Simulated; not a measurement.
# Pt3V, a composed functional: a self-consistent calculation at fixed positions

Program: an electronic-structure code (development build), plane waves with its own PAW datasets. The cell matches entry 1523068 of the Crystallography Open Database, at 1.035 times its volume per atom.

## Input

Lengths are in Å, energies in eV and positions fractional. Keys for the starting density, mixing and convergence are left out.

```yaml
crystal:
  lattice:
    - [-1.94164967, 1.94164967, 3.94298015]
    - [1.94164967, -1.94164967, 3.94298015]
    - [1.94164967, 1.94164967, -3.94298015]
  atoms:
    - { symbol: Pt, position: [0.75, 0.25, 0.5] }
    - { symbol: Pt, position: [0.25, 0.75, 0.5] }
    - { symbol: Pt, position: [0.5, 0.5, 0.0] }
    - { symbol: V, position: [0.0, 0.0, 0.0] }
kpoints:
  mp_grid: { grid: [5, 5, 7], shift: [0.5, 0.5, 0.0] }
magnetization:
  spin_polarized: false
scf:
  occupations: { method: fermi_dirac, width: 0.0165 }
  lower_state_search: "off"
hamiltonian:
  pseudopotentials: { kind: paw }
  xc: { exchange: pbe, correlation: vwn5 }
basis:
  ecutwfc: 420
```

## Result

- Free energy: -40783.5365 eV per cell, -10195.8841 eV per atom (its zero depends on the PAW datasets)
- Energy extrapolated to zero smearing: -40783.5348 eV per cell
- Valence electrons: 67
- k-points at the start of the run: 54
- Spin: not polarised

Electrons near each atom are the smooth valence density's integral over a sphere (radii in Å: Pt 1.40, V 1.40). The spheres may overlap, only waves up to 11 Å⁻¹ are summed, and the values aren't ionic charges.

| Atom | Electrons |
|---|---|
| Pt 1 | 17.18 |
| Pt 2 | 17.18 |
| Pt 3 | 17.20 |
| V 4 | 12.20 |

Long-wave Fourier components of the smooth valence density, as its integral over the cell times exp(-iG·r), in electrons:

| h k l | d, Å | Re | Im |
|---|---|---|---|
| 1 1 -1 | 3.943 | -3.46 | 0.00 |
| 1 0 -1 | 3.484 | -3.12 | 0.00 |
| 0 1 0 | 3.484 | -3.12 | 0.00 |
| 0 1 -1 | 3.484 | -3.12 | 0.00 |
| 1 0 0 | 3.484 | -3.12 | 0.00 |
| 1 -1 0 | 2.746 | -2.19 | 0.00 |
| 0 0 1 | 2.746 | -2.19 | 0.00 |
| 2 0 -1 | 2.253 | 29.7 | 0.00 |
| 0 2 -1 | 2.253 | 29.7 | 0.00 |
| 1 1 0 | 2.253 | 29.7 | 0.00 |
| 1 1 -2 | 2.253 | 29.7 | 0.00 |
| 2 1 -2 | 2.177 | -1.13 | 0.00 |
| 1 2 -2 | 2.177 | -1.13 | 0.00 |
| 1 2 -1 | 2.177 | -1.14 | 0.00 |

This state isn't known to be the ground state.
